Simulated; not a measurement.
# GeNCH5, Hartree-Fock: a self-consistent calculation at fixed positions

Program: an electronic-structure code (development build), plane waves with its own PAW datasets. The system is an isolated atom, molecule or cluster in a periodic box.

## Input

Lengths are in Å, energies in eV and positions fractional. Keys for the starting density, mixing and convergence are left out.

```yaml
crystal:
  lattice:
    - [13.182434, 0.0, 0.0]
    - [0.0, 13.364133, 0.0]
    - [0.0, 0.0, 13.646741]
  atoms:
    - { symbol: Ge, position: [0.479030841, 0.447435101, 0.520961637] }
    - { symbol: "N", position: [0.497948589, 0.559562778, 0.461070471] }
    - { symbol: C, position: [0.580239147, 0.568353117, 0.40049452] }
    - { symbol: H, position: [0.370851206, 0.403689761, 0.50653422] }
    - { symbol: H, position: [0.478438043, 0.46844402, 0.641766377] }
    - { symbol: H, position: [0.557903513, 0.36580909, 0.509488767] }
    - { symbol: H, position: [0.629148794, 0.507919963, 0.394445591] }
    - { symbol: H, position: [0.584613663, 0.63419091, 0.358233623] }
kpoints:
  mp_grid: { grid: [1, 1, 1], shift: [0, 0, 0] }
magnetization:
  spin_polarized: false
scf:
  occupations: { method: fixed }
hamiltonian:
  pseudopotentials: { kind: paw }
  xc: hf
basis:
  ecutwfc: 420
```

## Result

- Free energy: -4954.9637 eV per cell, -619.3705 eV per atom (its zero depends on the PAW datasets)
- Valence electrons: 28
- k-points at the start of the run: 1
- Spin: not polarised

Electrons near each atom are the smooth valence density's integral over a sphere (radii in Å: Ge 1.40, N 1.02, C 1.06, H 0.66). The spheres may overlap, only waves up to 11 Å⁻¹ are summed, and the values aren't ionic charges.

| Atom | Electrons |
|---|---|
| Ge 1 | 13.82 |
| N 2 | 5.26 |
| C 3 | 4.54 |
| H 4 | 0.70 |
| H 5 | 0.66 |
| H 6 | 0.72 |
| H 7 | 0.96 |
| H 8 | 0.93 |

Long-wave Fourier components of the smooth valence density, as its integral over the cell times exp(-iG·r), in electrons:

| h k l | d, Å | Re | Im |
|---|---|---|---|
| 0 0 1 | 13.647 | -25.5 | -2.01 |
| 0 1 0 | 13.364 | -25.0 | -1.70 |
| 1 0 0 | 13.182 | -25.9 | 0.55 |
| 0 1 1 | 9.548 | 25.5 | 3.73 |
| 0 1 -1 | 9.548 | 20.1 | 0.56 |
| 1 0 1 | 9.481 | 25.8 | 1.49 |
| 1 0 -1 | 9.481 | 21.6 | -1.43 |
| 1 1 0 | 9.385 | 21.4 | 1.36 |
| 1 -1 0 | 9.385 | 25.0 | -2.04 |
| 1 1 1 | 7.733 | -24.0 | -2.74 |
| 1 1 -1 | 7.733 | -15.5 | -1.69 |
| 1 -1 1 | 7.733 | -22.2 | 0.24 |
| 1 -1 -1 | 7.733 | -23.3 | 3.62 |
| 0 0 2 | 6.823 | 19.3 | 2.79 |

This state isn't known to be the ground state.
